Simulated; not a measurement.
# Cl4RuNi2Bi4, a composed functional +U: a self-consistent calculation at fixed positions

Program: an electronic-structure code (development build), plane waves with its own PAW datasets. The cell is a stack of two films. It was generated, and needn't be a real material.

## Input

Lengths are in Å, energies in eV and positions fractional. Keys for the starting density, mixing and convergence are left out.

```yaml
crystal:
  lattice:
    - [3.73272, 0.060614, -0.03977]
    - [-0.089801, -5.800739, -0.07253]
    - [-0.131561, 0.161949, 12.695784]
  atoms:
    - { symbol: Cl, position: [0.023081, 0.019683, 0.299759] }
    - { symbol: Cl, position: [0.019547, 0.422726, 0.136412] }
    - { symbol: Ru, position: [0.518071, 0.227674, 0.220561], spin: -1.4 }
    - { symbol: Cl, position: [0.51761, 0.497401, 0.341914] }
    - { symbol: Cl, position: [0.50442, 0.94941, 0.092136] }
    - { symbol: Ni, position: [0.810221, 0.253962, 0.893716], spin: 1.4 }
    - { symbol: Ni, position: [0.310839, 0.971173, 0.931652], spin: -1.4 }
    - { symbol: Bi, position: [0.3186, 0.771783, 0.566576] }
    - { symbol: Bi, position: [0.317494, 0.243291, 0.739861] }
    - { symbol: Bi, position: [0.814011, 0.755137, 0.819022] }
    - { symbol: Bi, position: [0.828581, 0.255527, 0.486936] }
  symmetry: { detect: false, time_reversal: true }
kpoints:
  mp_grid: { grid: [5, 3, 2], shift: [0.0, 0.0, 0.5] }
magnetization:
  spin_polarized: true
scf:
  occupations: { method: fermi_dirac, width: 0.0244 }
hamiltonian:
  pseudopotentials: { kind: paw }
  xc: { exchange: r2scan, correlation: pbe }
  hubbard:
    projectors: all-electron-ortho-atomic
    sites:
      - { species: Ni, l: d, u_eff: 2.82 }
      - { species: Ru, l: d, u_eff: 2.21 }
basis:
  ecutwfc: 500
```

## Result

- Free energy: -71548.4874 eV per cell, -6504.4079 eV per atom (its zero depends on the PAW datasets)
- Energy extrapolated to zero smearing: -71548.4826 eV per cell
- Valence electrons: 140
- k-points at the start of the run: 15
- Spin: collinear
- Total spin moment of the cell: about -1.5 μB

Electrons near each atom are the smooth valence density's integral over a sphere (radii in Å: Cl 1.28, Ru 1.40, Ni 1.38, Bi 1.40). The spheres may overlap, only waves up to 11 Å⁻¹ are summed, and the values aren't ionic charges. The spin moments are the program's own, from other spheres that don't overlap.

| Atom | Electrons | Spin moment, μB |
|---|---|---|
| Cl 1 | 6.29 | 0.00 |
| Cl 2 | 6.27 | 0.00 |
| Ru 3 | 15.32 | 0.00 |
| Cl 4 | 6.43 | 0.01 |
| Cl 5 | 6.41 | 0.00 |
| Ni 6 | 17.27 | -0.97 |
| Ni 7 | 17.65 | -0.84 |
| Bi 8 | 12.65 | 0.06 |
| Bi 9 | 12.81 | 0.04 |
| Bi 10 | 12.82 | 0.03 |
| Bi 11 | 12.62 | 0.02 |

Long-wave Fourier components of the smooth valence density, as its integral over the cell times exp(-iG·r), in electrons:

| h k l | d, Å | Re | Im |
|---|---|---|---|
| 0 0 1 | 12.691 | 14.9 | 14.2 |
| 0 0 2 | 6.345 | -3.95 | 22.0 |
| 0 1 0 | 5.797 | 20.3 | -28.8 |
| 0 1 -1 | 5.325 | 26.8 | -12.1 |
| 0 1 1 | 5.222 | 5.74 | 0.67 |
| 0 1 -2 | 4.336 | 0.62 | 3.36 |
| 0 0 3 | 4.230 | -26.3 | 27.9 |
| 0 1 2 | 4.226 | 17.0 | 19.2 |
| 1 0 0 | 3.731 | -11.0 | 0.47 |
| 1 0 -1 | 3.600 | -4.28 | -6.06 |
| 1 0 1 | 3.558 | 1.14 | 9.90 |
| 0 1 -3 | 3.460 | 1.56 | -7.66 |
| 0 1 3 | 3.376 | 7.69 | 25.3 |
| 1 0 -2 | 3.247 | 23.3 | -10.9 |

This state isn't known to be the ground state.
